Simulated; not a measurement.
# Au2Nd, PBE: a self-consistent calculation at fixed positions

Program: an electronic-structure code (development build), plane waves with its own PAW datasets. The cell is a known structure type with other elements put in, then strained and with its atoms displaced. It was generated, and needn't be a real material.

## Input

Lengths are in Å, energies in eV and positions fractional. Keys for the starting density, mixing and convergence are left out.

```yaml
crystal:
  lattice:
    - [-0.047169, 4.527298, 0.051232]
    - [4.483085, -0.047169, 0.008952]
    - [2.207529, 2.180378, -4.937699]
  atoms:
    - { symbol: Au, position: [0.664324, 0.154418, 0.551566] }
    - { symbol: Au, position: [0.291065, 0.756534, 0.510627] }
    - { symbol: Nd, position: [0.942161, 0.94567, 0.084159] }
kpoints:
  mp_grid: { grid: [4, 5, 4], shift: [0.5, 0.5, 0.0] }
magnetization:
  spin_polarized: false
scf:
  occupations: { method: fermi_dirac }
  lower_state_search: "off"
hamiltonian:
  pseudopotentials: { kind: paw }
  xc: pbe
basis:
  ecutwfc: 420
```

## Result

- Free energy: -33628.2754 eV per cell, -11209.4251 eV per atom (its zero depends on the PAW datasets)
- Energy extrapolated to zero smearing: -33627.8856 eV per cell
- Valence electrons: 52
- k-points at the start of the run: 40
- Spin: not polarised

Electrons near each atom are the smooth valence density's integral over a sphere (radii in Å: Au 1.40, Nd 1.40). The spheres may overlap, only waves up to 11 Å⁻¹ are summed, and the values aren't ionic charges.

| Atom | Electrons |
|---|---|
| Au 1 | 17.78 |
| Au 2 | 17.80 |
| Nd 3 | 11.41 |

Long-wave Fourier components of the smooth valence density, as its integral over the cell times exp(-iG·r), in electrons:

| h k l | d, Å | Re | Im |
|---|---|---|---|
| 0 0 1 | 4.967 | -22.2 | 0.96 |
| 1 0 0 | 4.155 | -2.91 | 1.61 |
| 0 1 0 | 4.093 | 17.1 | 5.50 |
| 1 0 1 | 4.082 | 16.3 | -1.88 |
| 0 1 1 | 4.079 | 3.17 | -2.11 |
| 1 -1 0 | 3.219 | -17.3 | 3.64 |
| 1 1 1 | 3.152 | -12.8 | -3.28 |
| 1 -1 -1 | 2.718 | 25.7 | 4.12 |
| 1 0 -1 | 2.703 | 13.6 | 7.93 |
| 1 1 0 | 2.685 | 18.8 | 10.1 |
| 1 -1 1 | 2.685 | 24.8 | -9.63 |
| 0 1 -1 | 2.669 | -4.43 | 0.22 |
| 0 1 2 | 2.658 | 5.51 | -3.83 |
| 1 0 2 | 2.643 | 1.50 | -2.88 |

This state isn't known to be the ground state.
